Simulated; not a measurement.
# Pr2S4, a composed functional: a self-consistent calculation at fixed positions

Program: an electronic-structure code (development build), plane waves with its own PAW datasets. The cell is a known structure type with other elements put in, at an estimated volume. It was generated, and needn't be a real material.

## Input

Lengths are in Å, energies in eV and positions fractional. Keys for the starting density, mixing and convergence are left out.

```yaml
crystal:
  lattice:
    - [4.086244, 0.0, 0.0]
    - [0.0, 4.086244, 0.0]
    - [0.0, 0.0, 8.251248]
  atoms:
    - { symbol: Pr, position: [0.0, 0.0, 0.018], spin: 2.0 }
    - { symbol: Pr, position: [0.5, 0.5, 0.482], spin: 2.0 }
    - { symbol: S, position: [0.0, 0.0, 0.385], spin: 0.0 }
    - { symbol: S, position: [0.5, 0.5, 0.115], spin: 0.0 }
    - { symbol: S, position: [0.5, 0.0, 0.75], spin: 0.0 }
    - { symbol: S, position: [0.0, 0.5, 0.75], spin: 0.0 }
kpoints:
  mp_grid: { grid: [3, 3, 1], shift: [0, 0, 0] }
magnetization:
  spin_polarized: true
scf:
  occupations: { method: fermi_dirac }
hamiltonian:
  pseudopotentials: { kind: paw }
  xc:
    exchange: pbe
    correlation: pbe
    exx: { coeff: 0.265, omega: 0.214 }
basis:
  ecutwfc: 420
```

## Result

The hybrid ran on the mesh above. Its free energy and density were then corrected to a 5×5×2 mesh, by adding the change that a PBE run showed between the two meshes.

- Free energy: -17496.9826 eV per cell, -2916.1638 eV per atom (its zero depends on the PAW datasets)
- Valence electrons: 50
- k-points at the start of the run: 3
- Spin: collinear
- Total spin moment of the cell: about 4.1 μB

Electrons near each atom are the smooth valence density's integral over a sphere (radii in Å: Pr 1.40, S 1.32). The spheres may overlap, only waves up to 11 Å⁻¹ are summed, and the values aren't ionic charges. The spin moments are the program's own, from other spheres that don't overlap.

| Atom | Electrons | Spin moment, μB |
|---|---|---|
| Pr 1 | 10.24 | 1.99 |
| Pr 2 | 10.24 | 1.99 |
| S 3 | 5.36 | -0.03 |
| S 4 | 5.36 | -0.03 |
| S 5 | 5.14 | -0.11 |
| S 6 | 5.14 | -0.11 |

Long-wave Fourier components of the smooth valence density, as the integral over the cell of the density times exp(-iG·r), in electrons:

| h k l | d, Å | Re | Im |
|---|---|---|---|
| 0 0 1 | 8.251 | 0.00 | 0.97 |
| 0 0 2 | 4.126 | 8.65 | 0.00 |
| 0 1 1 | 3.662 | 8.61 | 0.00 |
| 0 1 -1 | 3.662 | 8.61 | 0.00 |
| 1 0 1 | 3.662 | 8.61 | 0.00 |
| 1 0 -1 | 3.662 | 8.61 | 0.00 |
| 0 1 2 | 2.903 | 0.00 | 2.63 |
| 0 1 -2 | 2.903 | 0.00 | -2.63 |
| 1 0 2 | 2.903 | 0.00 | 2.63 |
| 1 0 -2 | 2.903 | 0.00 | -2.63 |
| 1 1 0 | 2.889 | 10.7 | 0.00 |
| 1 -1 0 | 2.889 | 10.7 | 0.00 |
| 0 0 3 | 2.750 | 0.00 | -11.0 |
| 1 1 1 | 2.727 | 0.00 | -8.32 |

This state isn't known to be the ground state. The atoms' spin moments are those before the correction to the finer mesh. A hybrid can settle in a wrong state on a partly filled d or f shell, so these values are doubtful.
